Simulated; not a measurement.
# LiS, a composed functional: a self-consistent calculation at fixed positions

Program: an electronic-structure code (development build), plane waves with its own PAW datasets. The cell is a known structure type with other elements put in, at an estimated volume. It was generated, and needn't be a real material.

## Input

Lengths are in Å, energies in eV and positions fractional. Keys for the starting density, mixing and convergence are left out.

```yaml
crystal:
  lattice:
    - [0.0, 2.613372, 2.613372]
    - [2.613372, 0.0, 2.613372]
    - [2.613372, 2.613372, 0.0]
  atoms:
    - { symbol: Li, position: [0.0, 0.0, 0.0] }
    - { symbol: S, position: [0.5, 0.5, 0.5] }
kpoints:
  mp_grid: { grid: [4, 4, 4], shift: [0, 0, 0] }
magnetization:
  spin_polarized: false
scf:
  occupations: { method: fermi_dirac }
hamiltonian:
  pseudopotentials: { kind: paw }
  xc:
    exchange: hjs_pbesol
    correlation: pbesol
    exx: { coeff: 0.313, omega: 0.153 }
basis:
  ecutwfc: 420
```

## Result

The hybrid ran on the mesh above. Its free energy and density were then corrected to a 6×6×6 mesh, by adding the change that a PBEsol run showed between the two meshes.

- Free energy: -1096.2925 eV per cell, -548.1462 eV per atom (its zero depends on the PAW datasets)
- Valence electrons: 9
- k-points at the start of the run: 8
- Spin: not polarised

Electrons near each atom are the smooth valence density's integral over a sphere (radii in Å: Li 1.40, S 1.32). The spheres may overlap, only waves up to 11 Å⁻¹ are summed, and the values aren't ionic charges.

| Atom | Electrons |
|---|---|
| Li 1 | 2.72 |
| S 2 | 5.02 |

Long-wave Fourier components of the smooth valence density, as its integral over the cell times exp(-iG·r), in electrons:

| h k l | d, Å | Re | Im |
|---|---|---|---|
| 0 0 1 | 3.018 | -0.74 | 0.00 |
| 0 1 0 | 3.018 | -0.74 | 0.00 |
| 1 0 0 | 3.018 | -0.74 | 0.00 |
| 1 1 1 | 3.018 | -0.74 | 0.00 |
| 0 1 1 | 2.613 | 3.59 | 0.00 |
| 1 0 1 | 2.613 | 3.59 | 0.00 |
| 1 1 0 | 2.613 | 3.59 | 0.00 |
| 0 1 -1 | 1.848 | 1.92 | 0.00 |
| 1 0 -1 | 1.848 | 1.92 | 0.00 |
| 1 1 2 | 1.848 | 1.92 | 0.00 |
| 1 2 1 | 1.848 | 1.92 | 0.00 |
| 1 -1 0 | 1.848 | 1.92 | 0.00 |
| 2 1 1 | 1.848 | 1.92 | 0.00 |
| 0 1 2 | 1.576 | 1.21 | 0.00 |

This state isn't known to be the ground state.
